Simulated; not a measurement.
# Ge2Au2Dy2, a composed functional: a self-consistent calculation at fixed positions

Program: an electronic-structure code (development build), plane waves with its own PAW datasets. The cell matches entry 1510120 of the Crystallography Open Database, at 0.991 times its volume per atom.

## Input

Lengths are in Å, energies in eV and positions fractional. Keys for the starting density, mixing and convergence are left out.

```yaml
crystal:
  lattice:
    - [4.39752361, 0.0, 0.0]
    - [-2.19876181, 3.8083691, 0.0]
    - [0.0, 0.0, 7.26473693]
  atoms:
    - { symbol: Ge, position: [0.3333, 0.6667, 0.48] }
    - { symbol: Ge, position: [0.6666, 0.3333, 0.98] }
    - { symbol: Au, position: [0.3333, 0.6667, 0.046] }
    - { symbol: Au, position: [0.6666, 0.3333, 0.546] }
    - { symbol: Dy, position: [0.0, 0.0, 0.0] }
    - { symbol: Dy, position: [0.0, 0.0, 0.5] }
kpoints:
  mp_grid: { grid: [5, 5, 3], shift: [0.0, 0.0, 0.5] }
magnetization:
  spin_polarized: false
scf:
  occupations: { method: fermi_dirac }
  lower_state_search: "off"
hamiltonian:
  pseudopotentials: { kind: paw }
  xc: { exchange: rpw86, correlation: lda }
basis:
  ecutwfc: 420
```

## Result

- Free energy: -56849.3521 eV per cell, -9474.8920 eV per atom (its zero depends on the PAW datasets)
- Energy extrapolated to zero smearing: -56848.8785 eV per cell
- Valence electrons: 106
- k-points at the start of the run: 24
- Spin: not polarised

Electrons near each atom are the smooth valence density's integral over a sphere (radii in Å: Ge 1.40, Au 1.40, Dy 1.40). The spheres may overlap, only waves up to 11 Å⁻¹ are summed, and the values aren't ionic charges.

| Atom | Electrons |
|---|---|
| Ge 1 | 13.46 |
| Ge 2 | 13.46 |
| Au 3 | 18.37 |
| Au 4 | 18.37 |
| Dy 5 | 18.62 |
| Dy 6 | 18.62 |

Long-wave Fourier components of the smooth valence density, as its integral over the cell times exp(-iG·r), in electrons:

| h k l | d, Å | Re | Im |
|---|---|---|---|
| 0 1 0 | 3.808 | 4.33 | 0.00 |
| 1 0 0 | 3.808 | 4.32 | -0.01 |
| 1 -1 0 | 3.808 | 4.32 | -0.01 |
| 0 0 2 | 3.632 | 72.5 | -9.45 |
| 0 1 1 | 3.373 | 8.60 | 3.60 |
| 0 1 -1 | 3.373 | -8.60 | 3.60 |
| 1 0 1 | 3.373 | -8.60 | -3.60 |
| 1 0 -1 | 3.373 | 8.60 | -3.60 |
| 1 -1 1 | 3.373 | 8.60 | 3.60 |
| 1 -1 -1 | 3.373 | -8.60 | 3.60 |
| 0 1 2 | 2.628 | 5.95 | 3.35 |
| 0 1 -2 | 2.628 | 5.95 | -3.35 |
| 1 0 2 | 2.628 | 5.94 | 3.35 |
| 1 0 -2 | 2.628 | 5.94 | -3.36 |

A later search on this cell and these settings reached a state 17 meV per atom lower, so the state above isn't the ground state.
